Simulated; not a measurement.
# Ba4Co2O12W2, PBE +U: a self-consistent calculation at fixed positions

Program: an electronic-structure code (development build), plane waves with its own PAW datasets. The cell matches entry 4031514 of the Crystallography Open Database, at 1.042 times its volume per atom.

## Input

Lengths are in Å, energies in eV and positions fractional. Keys for the starting density, mixing and convergence are left out.

```yaml
crystal:
  lattice:
    - [4.10981107, 8.21962213, 4.10981107]
    - [4.10981107, 0.0, 4.10981107]
    - [-4.10981107, 0.0, 4.10981107]
  atoms:
    - { symbol: Ba, position: [0.25, 0.25, 0.0] }
    - { symbol: Ba, position: [0.75, 0.25, 0.5] }
    - { symbol: Ba, position: [0.25, 0.75, 0.5] }
    - { symbol: Ba, position: [0.75, 0.75, 0.0] }
    - { symbol: Co, position: [0.0, 0.0, 0.0], spin: 3.0 }
    - { symbol: Co, position: [0.5, 0.0, 0.5], spin: 3.0 }
    - { symbol: O, position: [0.0, 0.2625, 0.7375] }
    - { symbol: O, position: [0.5, 0.2625, 0.2375] }
    - { symbol: O, position: [0.2625, 0.7375, 0.0] }
    - { symbol: O, position: [0.7625, 0.7375, 0.5] }
    - { symbol: O, position: [0.0, 0.7375, 0.2625] }
    - { symbol: O, position: [0.5, 0.7375, 0.7625] }
    - { symbol: O, position: [0.2375, 0.2625, 0.5] }
    - { symbol: O, position: [0.7375, 0.2625, 0.0] }
    - { symbol: O, position: [0.0, 0.2625, 0.2625] }
    - { symbol: O, position: [0.5, 0.2625, 0.7625] }
    - { symbol: O, position: [0.0, 0.7375, 0.7375] }
    - { symbol: O, position: [0.5, 0.7375, 0.2375] }
    - { symbol: W, position: [0.0, 0.5, 0.5], spin: 1.0 }
    - { symbol: W, position: [0.5, 0.5, 0.0], spin: -1.0 }
kpoints:
  mp_grid: { grid: [3, 4, 3], shift: [0.5, 0.5, 0.5] }
magnetization:
  spin_polarized: true
scf:
  occupations: { method: gaussian, width: 0.1533 }
hamiltonian:
  pseudopotentials: { kind: paw }
  xc: pbe
  hubbard:
    projectors: all-electron-ortho-atomic
    sites:
      - { species: Co, l: d, u_eff: 2.18 }
      - { species: O, l: p, u_eff: 4.93 }
basis:
  ecutwfc: 420
```

## Result

- Free energy: -61623.4938 eV per cell, -3081.1747 eV per atom (its zero depends on the PAW datasets)
- Energy extrapolated to zero smearing: -61623.4938 eV per cell
- Valence electrons: 174
- k-points at the start of the run: 18 (the crystal's symmetry wasn't imposed)
- Spin: collinear
- Total spin moment of the cell: about 6.0 μB

Electrons near each atom are the smooth valence density's integral over a sphere (radii in Å: Ba 1.40, Co 1.39, O 0.95, W 1.40). The spheres may overlap, only waves up to 11 Å⁻¹ are summed, and the values aren't ionic charges. The spin moments are the program's own, from other spheres that don't overlap.

| Atom | Electrons | Spin moment, μB |
|---|---|---|
| Ba 1 | 7.35 | 0.00 |
| Ba 2 | 7.36 | 0.00 |
| Ba 3 | 7.36 | 0.00 |
| Ba 4 | 7.35 | 0.00 |
| Co 5 | 16.13 | 2.66 |
| Co 6 | 16.13 | 2.66 |
| O 7 | 5.77 | 0.03 |
| O 8 | 5.77 | 0.03 |
| O 9 | 5.77 | 0.03 |
| O 10 | 5.77 | 0.03 |
| O 11 | 5.77 | 0.03 |
| O 12 | 5.77 | 0.03 |
| O 13 | 5.77 | 0.03 |
| O 14 | 5.77 | 0.03 |
| O 15 | 5.77 | 0.03 |
| O 16 | 5.77 | 0.03 |
| O 17 | 5.77 | 0.03 |
| O 18 | 5.77 | 0.03 |
| W 19 | 13.08 | 0.00 |
| W 20 | 13.08 | 0.00 |

Long-wave Fourier components of the smooth valence density, as its integral over the cell times exp(-iG·r), in electrons:

| h k l | d, Å | Re | Im |
|---|---|---|---|
| 0 1 0 | 4.746 | 3.83 | 0.00 |
| 1 0 1 | 4.746 | 3.82 | 0.00 |
| 2 1 0 | 4.746 | 3.82 | 0.00 |
| 1 0 -1 | 4.746 | 3.83 | 0.00 |
| 1 1 1 | 4.110 | 46.3 | 0.00 |
| 1 1 -1 | 4.110 | 46.3 | 0.00 |
| 2 0 0 | 4.110 | 46.3 | 0.00 |
| 0 1 -1 | 3.676 | -0.03 | 0.00 |
| 2 1 -1 | 3.676 | 0.03 | 0.00 |
| 1 -1 0 | 3.356 | -0.03 | 0.00 |
| 2 0 -1 | 3.356 | 0.03 | 0.00 |
| 0 0 2 | 2.906 | 33.4 | 0.00 |
| 2 2 0 | 2.906 | 33.4 | 0.00 |
| 1 -1 1 | 2.906 | 33.4 | 0.00 |

This state isn't known to be the ground state.
